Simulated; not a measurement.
# Ge2Ca, r2SCAN: a self-consistent calculation at fixed positions

Program: an electronic-structure code (development build), plane waves with its own PAW datasets. The cell is a known structure type with other elements put in, then strained and with its atoms displaced. It was generated, and needn't be a real material.

## Input

Lengths are in Å, energies in eV and positions fractional. Keys for the starting density, mixing and convergence are left out.

```yaml
crystal:
  lattice:
    - [0.013708, 4.264003, -0.0366]
    - [4.280825, 0.013708, 0.111358]
    - [2.017622, 2.181466, -4.968613]
  atoms:
    - { symbol: Ge, position: [0.722576, 0.294261, 0.466031] }
    - { symbol: Ge, position: [0.236231, 0.753416, 0.540889] }
    - { symbol: Ca, position: [0.019238, 0.05318, 0.964238] }
kpoints:
  mp_grid: { grid: [5, 5, 4], shift: [0.0, 0.0, 0.5] }
magnetization:
  spin_polarized: false
scf:
  occupations: { method: fermi_dirac }
  lower_state_search: "off"
hamiltonian:
  pseudopotentials: { kind: paw }
  xc: r2scan
basis:
  ecutwfc: 500
```

## Result

- Free energy: -10427.4915 eV per cell, -3475.8305 eV per atom (its zero depends on the PAW datasets)
- Energy extrapolated to zero smearing: -10427.4525 eV per cell
- Valence electrons: 38
- k-points at the start of the run: 50
- Spin: not polarised

Electrons near each atom are the smooth valence density's integral over a sphere (radii in Å: Ge 1.40, Ca 1.40). The spheres may overlap, only waves up to 11 Å⁻¹ are summed, and the values aren't ionic charges.

| Atom | Electrons |
|---|---|
| Ge 1 | 12.64 |
| Ge 2 | 12.66 |
| Ca 3 | 8.35 |

Long-wave Fourier components of the smooth valence density, as the integral over the cell of the density times exp(-iG·r), in electrons:

| h k l | d, Å | Re | Im |
|---|---|---|---|
| 0 0 1 | 5.000 | -15.9 | 2.23 |
| 0 1 0 | 4.008 | 3.55 | -1.81 |
| 1 0 1 | 3.947 | 12.8 | 1.37 |
| 1 0 0 | 3.898 | 5.74 | -0.94 |
| 0 1 1 | 3.860 | 4.23 | -0.30 |
| 1 1 1 | 3.030 | -13.7 | -0.49 |
| 1 -1 0 | 3.009 | -12.8 | -4.06 |
| 0 1 -1 | 2.698 | 10.6 | -3.50 |
| 1 0 2 | 2.648 | -3.96 | 0.89 |
| 1 -1 1 | 2.635 | 20.4 | 6.27 |
| 1 1 0 | 2.620 | 22.1 | -2.52 |
| 1 0 -1 | 2.604 | 1.28 | -2.15 |
| 0 1 2 | 2.565 | 10.5 | -0.56 |
| 1 1 2 | 2.564 | 21.0 | -1.09 |

This state isn't known to be the ground state.
